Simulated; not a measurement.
# In2Ce4Ge4, r2SCAN +U: a self-consistent calculation at fixed positions

Program: an electronic-structure code (development build), plane waves with its own PAW datasets. The cell is strained, with displaced atoms. It was generated, and needn't be a real material.

## Input

Lengths are in Å, energies in eV and positions fractional. Keys for the starting density, mixing and convergence are left out.

```yaml
crystal:
  lattice:
    - [7.539263, 0.078291, -0.05929]
    - [0.078291, 7.767702, -0.178953]
    - [-0.034345, -0.103662, 4.409704]
  atoms:
    - { symbol: In, position: [0.003721, 0.99508, 0.026724] }
    - { symbol: In, position: [0.503696, 0.498203, 0.964608] }
    - { symbol: Ce, position: [0.205069, 0.691397, 0.485326], spin: 1.0 }
    - { symbol: Ce, position: [0.317733, 0.150046, 0.542459], spin: 1.0 }
    - { symbol: Ce, position: [0.842051, 0.304439, 0.454543], spin: 1.0 }
    - { symbol: Ce, position: [0.678774, 0.798721, 0.484261], spin: 1.0 }
    - { symbol: Ge, position: [0.383605, 0.914685, 0.974669] }
    - { symbol: Ge, position: [0.120979, 0.374853, 0.048862] }
    - { symbol: Ge, position: [0.612928, 0.129068, 0.992572] }
    - { symbol: Ge, position: [0.862607, 0.586393, 0.988399] }
kpoints:
  mp_grid: { grid: [3, 3, 4], shift: [0.5, 0.5, 0.5] }
magnetization:
  spin_polarized: true
scf:
  occupations: { method: fermi_dirac }
hamiltonian:
  pseudopotentials: { kind: paw }
  xc: r2scan
  hubbard:
    projectors: all-electron-ortho-atomic
    sites: [{ species: Ce, l: f, u: 6.95, j: 0.52 }]
basis:
  ecutwfc: 500
```

## Result

- Free energy: -54799.1330 eV per cell, -5479.9133 eV per atom (its zero depends on the PAW datasets)
- Energy extrapolated to zero smearing: -54799.0557 eV per cell
- Valence electrons: 130
- k-points at the start of the run: 18
- Spin: collinear
- Total spin moment of the cell: about 4.6 μB

Electrons near each atom are the smooth valence density's integral over a sphere (radii in Å: In 1.40, Ce 1.40, Ge 1.40). The spheres may overlap, only waves up to 11 Å⁻¹ are summed, and the values aren't ionic charges. The spin moments are the program's own, from other spheres that don't overlap.

| Atom | Electrons | Spin moment, μB |
|---|---|---|
| In 1 | 11.47 | 0.00 |
| In 2 | 11.46 | 0.00 |
| Ce 3 | 9.27 | 1.07 |
| Ce 4 | 9.40 | 1.00 |
| Ce 5 | 9.34 | 1.01 |
| Ce 6 | 9.28 | 1.05 |
| Ge 7 | 13.22 | -0.01 |
| Ge 8 | 13.05 | -0.01 |
| Ge 9 | 13.09 | -0.01 |
| Ge 10 | 13.07 | -0.01 |

Long-wave Fourier components of the smooth valence density, as its integral over the cell times exp(-iG·r), in electrons:

| h k l | d, Å | Re | Im |
|---|---|---|---|
| 0 1 0 | 7.760 | 1.78 | -3.75 |
| 1 0 0 | 7.537 | -1.90 | -0.62 |
| 1 1 0 | 5.462 | -11.7 | -8.38 |
| 1 -1 0 | 5.354 | -11.5 | -3.29 |
| 0 0 1 | 4.406 | 36.1 | -1.31 |
| 0 1 -1 | 3.910 | 1.40 | -6.90 |
| 0 2 0 | 3.880 | 11.1 | -1.99 |
| 1 0 -1 | 3.829 | -2.37 | 10.6 |
| 1 0 1 | 3.779 | -0.49 | -6.77 |
| 2 0 0 | 3.769 | 3.86 | 1.47 |
| 0 1 1 | 3.757 | -3.36 | -3.50 |
| 1 1 -1 | 3.504 | -4.24 | -0.20 |
| 1 2 0 | 3.478 | 12.0 | 2.52 |
| 1 -1 1 | 3.438 | 4.54 | -4.28 |

This state isn't known to be the ground state. An open f shell has many self-consistent states, and a run often ends in a higher one.
